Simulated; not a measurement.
# NiO2H2, PBE: a self-consistent calculation at fixed positions

Program: an electronic-structure code (development build), plane waves with its own PAW datasets. The cell matches entry 1548811 of the Crystallography Open Database, at 1.036 times its volume per atom.

## Input

Lengths are in Å, energies in eV and positions fractional. Keys for the starting density, mixing and convergence are left out.

```yaml
crystal:
  lattice:
    - [3.164007, 0.0, 0.0]
    - [-1.582003, 2.740112, 0.0]
    - [0.0, 0.0, 4.660808]
  atoms:
    - { symbol: Ni, position: [0.0, 0.0, 0.0] }
    - { symbol: O, position: [0.3333, 0.6667, 0.2153] }
    - { symbol: O, position: [0.6667, 0.3333, 0.7847] }
    - { symbol: H, position: [0.3333, 0.6667, 0.4537] }
    - { symbol: H, position: [0.6667, 0.3333, 0.5463] }
kpoints:
  mp_grid: { grid: [7, 7, 4], shift: [0.0, 0.0, 0.0] }
magnetization:
  spin_polarized: false
scf:
  occupations: { method: fermi_dirac }
  lower_state_search: "off"
hamiltonian:
  pseudopotentials: { kind: paw }
  xc: pbe
basis:
  ecutwfc: 420
```

## Result

- Free energy: -7004.2638 eV per cell, -1400.8528 eV per atom (its zero depends on the PAW datasets)
- Energy extrapolated to zero smearing: -7004.1991 eV per cell
- Valence electrons: 32
- k-points at the start of the run: 60
- Spin: not polarised

Electrons near each atom are the smooth valence density's integral over a sphere (radii in Å: Ni 1.38, O 0.95, H 0.66). The spheres may overlap, only waves up to 11 Å⁻¹ are summed, and the values aren't ionic charges.

| Atom | Electrons |
|---|---|
| Ni 1 | 17.65 |
| O 2 | 5.69 |
| O 3 | 5.69 |
| H 4 | 0.76 |
| H 5 | 0.76 |

Long-wave Fourier components of the smooth valence density, as its integral over the cell times exp(-iG·r), in electrons:

| h k l | d, Å | Re | Im |
|---|---|---|---|
| 0 0 1 | 4.661 | 16.7 | 0.00 |
| 1 0 0 | 2.740 | 8.33 | 0.00 |
| 0 1 0 | 2.740 | 8.33 | 0.00 |
| 1 -1 0 | 2.740 | 8.33 | 0.00 |
| 1 0 1 | 2.362 | 5.09 | 0.00 |
| 1 0 -1 | 2.362 | 17.8 | 0.00 |
| 0 1 1 | 2.362 | 17.8 | 0.00 |
| 0 1 -1 | 2.362 | 5.09 | 0.00 |
| 1 -1 1 | 2.362 | 17.8 | 0.00 |
| 1 -1 -1 | 2.362 | 5.09 | 0.00 |
| 0 0 2 | 2.330 | 5.75 | 0.00 |
| 0 1 2 | 1.775 | 13.0 | 0.00 |
| 0 1 -2 | 1.775 | 9.99 | 0.00 |
| 1 0 2 | 1.775 | 9.99 | 0.00 |

This state isn't known to be the ground state.
